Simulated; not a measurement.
# Lu2B4Co6, a composed functional: a self-consistent calculation at fixed positions

Program: an electronic-structure code (development build), plane waves with its own PAW datasets. The cell is a slab in vacuum. It was generated, and needn't be a real material.

## Input

Lengths are in Å, energies in eV and positions fractional. Keys for the starting density, mixing and convergence are left out.

```yaml
crystal:
  lattice:
    - [2.930522, 0.0, 0.0]
    - [0.01042, -4.946607, 0.0]
    - [0.0, 0.0, 16.718595]
  atoms:
    - { symbol: Lu, position: [0.990955, 0.916201, 0.046307] }
    - { symbol: Lu, position: [0.987674, 0.407753, 0.303216] }
    - { symbol: B, position: [0.993337, 0.418594, 0.129666] }
    - { symbol: B, position: [0.984377, 0.920287, 0.394342] }
    - { symbol: B, position: [0.990651, 0.922715, 0.217502] }
    - { symbol: B, position: [0.98489, 0.420089, 0.481441] }
    - { symbol: Co, position: [0.490386, 0.672405, 0.176244] }
    - { symbol: Co, position: [0.490855, 0.169312, 0.435762] }
    - { symbol: Co, position: [0.491247, 0.166026, 0.174608] }
    - { symbol: Co, position: [0.48873, 0.667523, 0.436275] }
    - { symbol: Co, position: [0.493642, 0.419527, 0.042021] }
    - { symbol: Co, position: [0.468639, 0.921373, 0.308419] }
kpoints:
  mp_grid: { grid: [6, 4, 1], shift: [0.0, 0.0, 0.0] }
magnetization:
  spin_polarized: false
scf:
  occupations: { method: gaussian, width: 0.1112 }
  lower_state_search: "off"
hamiltonian:
  pseudopotentials: { kind: paw }
  xc: { exchange: { rpw86: 0.77, b88: 0.23 }, correlation: pbe }
basis:
  ecutwfc: 420
```

## Result

- Free energy: -61111.0731 eV per cell, -5092.5894 eV per atom (its zero depends on the PAW datasets)
- Energy extrapolated to zero smearing: -61111.0333 eV per cell
- Valence electrons: 164
- k-points at the start of the run: 14
- Spin: not polarised

Electrons near each atom are the smooth valence density's integral over a sphere (radii in Å: Lu 1.40, B 1.15, Co 1.39). The spheres may overlap, only waves up to 11 Å⁻¹ are summed, and the values aren't ionic charges.

| Atom | Electrons |
|---|---|
| Lu 1 | 22.97 |
| Lu 2 | 23.04 |
| B 3 | 3.11 |
| B 4 | 3.17 |
| B 5 | 3.19 |
| B 6 | 2.72 |
| Co 7 | 17.45 |
| Co 8 | 17.25 |
| Co 9 | 17.50 |
| Co 10 | 17.23 |
| Co 11 | 16.81 |
| Co 12 | 17.42 |

Long-wave Fourier components of the smooth valence density, as its integral over the cell times exp(-iG·r), in electrons:

| h k l | d, Å | Re | Im |
|---|---|---|---|
| 0 0 1 | 16.719 | 7.30 | -101 |
| 0 0 2 | 8.359 | 7.04 | 0.97 |
| 0 0 3 | 5.573 | 11.2 | -35.4 |
| 0 1 0 | 4.947 | 1.02 | -1.00 |
| 0 1 1 | 4.743 | 3.49 | 4.70 |
| 0 1 -1 | 4.743 | 7.74 | 3.40 |
| 0 1 2 | 4.257 | 7.55 | 0.65 |
| 0 1 -2 | 4.257 | 1.05 | 7.61 |
| 0 0 4 | 4.180 | 10.7 | -5.25 |
| 0 1 3 | 3.700 | 5.36 | -6.32 |
| 0 1 -3 | 3.700 | -2.64 | 5.25 |
| 0 0 5 | 3.344 | 5.41 | -31.5 |
| 0 1 4 | 3.193 | -3.64 | -0.88 |
| 0 1 -4 | 3.193 | -1.01 | -0.53 |

This state isn't known to be the ground state.
